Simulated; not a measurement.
# Co6Sm2B4, PBE +U: a self-consistent calculation at fixed positions

Program: an electronic-structure code (development build), plane waves with its own PAW datasets. The cell matches entry 1540132 of the Crystallography Open Database, at 1.044 times its volume per atom.

## Input

Lengths are in Å, energies in eV and positions fractional. Keys for the starting density, mixing and convergence are left out.

```yaml
crystal:
  lattice:
    - [2.59206515, 4.48958872, 0.0]
    - [7.77619544, -4.48958872, 0.0]
    - [0.0, 0.0, 3.03844818]
  atoms:
    - { symbol: Co, position: [0.25, 0.25, 0.5], spin: 3.0 }
    - { symbol: Co, position: [0.75, 0.75, 0.5], spin: -3.0 }
    - { symbol: Co, position: [0.0, 0.5, 0.5], spin: 3.0 }
    - { symbol: Co, position: [0.5, 0.0, 0.5], spin: -3.0 }
    - { symbol: Co, position: [0.25, 0.75, 0.5], spin: 3.0 }
    - { symbol: Co, position: [0.75, 0.25, 0.5], spin: -3.0 }
    - { symbol: Sm, position: [0.0, 0.0, 0.0], spin: 5.0 }
    - { symbol: Sm, position: [0.5, 0.5, 0.0], spin: -5.0 }
    - { symbol: B, position: [0.0, 0.3333, 0.0] }
    - { symbol: B, position: [0.5, 0.8333, 0.0] }
    - { symbol: B, position: [0.49995, 0.16665, 0.0] }
    - { symbol: B, position: [0.99995, 0.66665, 0.0] }
kpoints:
  mp_grid: { grid: [4, 2, 6], shift: [0.0, 0.5, 0.0] }
magnetization:
  spin_polarized: true
scf:
  occupations: { method: fermi_dirac, width: 0.0115 }
hamiltonian:
  pseudopotentials: { kind: paw }
  xc: pbe
  hubbard:
    projectors: all-electron-ortho-atomic
    sites:
      - { species: Co, l: d, u_eff: 2.62 }
      - { species: Sm, l: f, u_eff: 3.21 }
basis:
  ecutwfc: 420
```

## Result

- Free energy: -47860.0770 eV per cell, -3988.3397 eV per atom (its zero depends on the PAW datasets)
- Energy extrapolated to zero smearing: -47860.0751 eV per cell
- Valence electrons: 146
- k-points at the start of the run: 24 (the crystal's symmetry wasn't imposed)
- Spin: collinear
- Total spin moment of the cell: about 0.0 μB

Electrons near each atom are the smooth valence density's integral over a sphere (radii in Å: Co 1.39, Sm 1.40, B 1.15). The spheres may overlap, only waves up to 11 Å⁻¹ are summed, and the values aren't ionic charges. The spin moments are the program's own, from other spheres that don't overlap.

| Atom | Electrons | Spin moment, μB |
|---|---|---|
| Co 1 | 17.15 | 0.92 |
| Co 2 | 17.15 | -0.92 |
| Co 3 | 17.16 | 0.90 |
| Co 4 | 17.16 | -0.90 |
| Co 5 | 17.15 | 0.92 |
| Co 6 | 17.15 | -0.92 |
| Sm 7 | 13.83 | 5.33 |
| Sm 8 | 13.83 | -5.33 |
| B 9 | 2.85 | -0.02 |
| B 10 | 2.85 | 0.02 |
| B 11 | 2.85 | 0.02 |
| B 12 | 2.85 | -0.02 |

Long-wave Fourier components of the smooth valence density, as its integral over the cell times exp(-iG·r), in electrons:

| h k l | d, Å | Re | Im |
|---|---|---|---|
| 1 -1 0 | 4.490 | -10.2 | 0.00 |
| 1 1 0 | 4.490 | -10.2 | 0.00 |
| 0 2 0 | 4.490 | -10.2 | 0.00 |
| 0 0 1 | 3.038 | -53.1 | 0.00 |
| 2 0 0 | 2.592 | -4.58 | 0.01 |
| 1 -3 0 | 2.592 | -4.55 | -0.01 |
| 1 3 0 | 2.592 | -4.55 | -0.01 |
| 1 -1 1 | 2.516 | 35.1 | -0.02 |
| 1 -1 -1 | 2.516 | 35.1 | -0.01 |
| 1 1 1 | 2.516 | 35.1 | -0.02 |
| 1 1 -1 | 2.516 | 35.1 | -0.02 |
| 0 2 1 | 2.516 | 35.1 | 0.00 |
| 0 2 -1 | 2.516 | 35.1 | 0.00 |
| 2 -2 0 | 2.245 | 73.6 | 0.01 |

A later search on this cell and these settings reached a lower state, so the state above isn't the ground state. An open f shell has many self-consistent states, and a run often ends in a higher one.
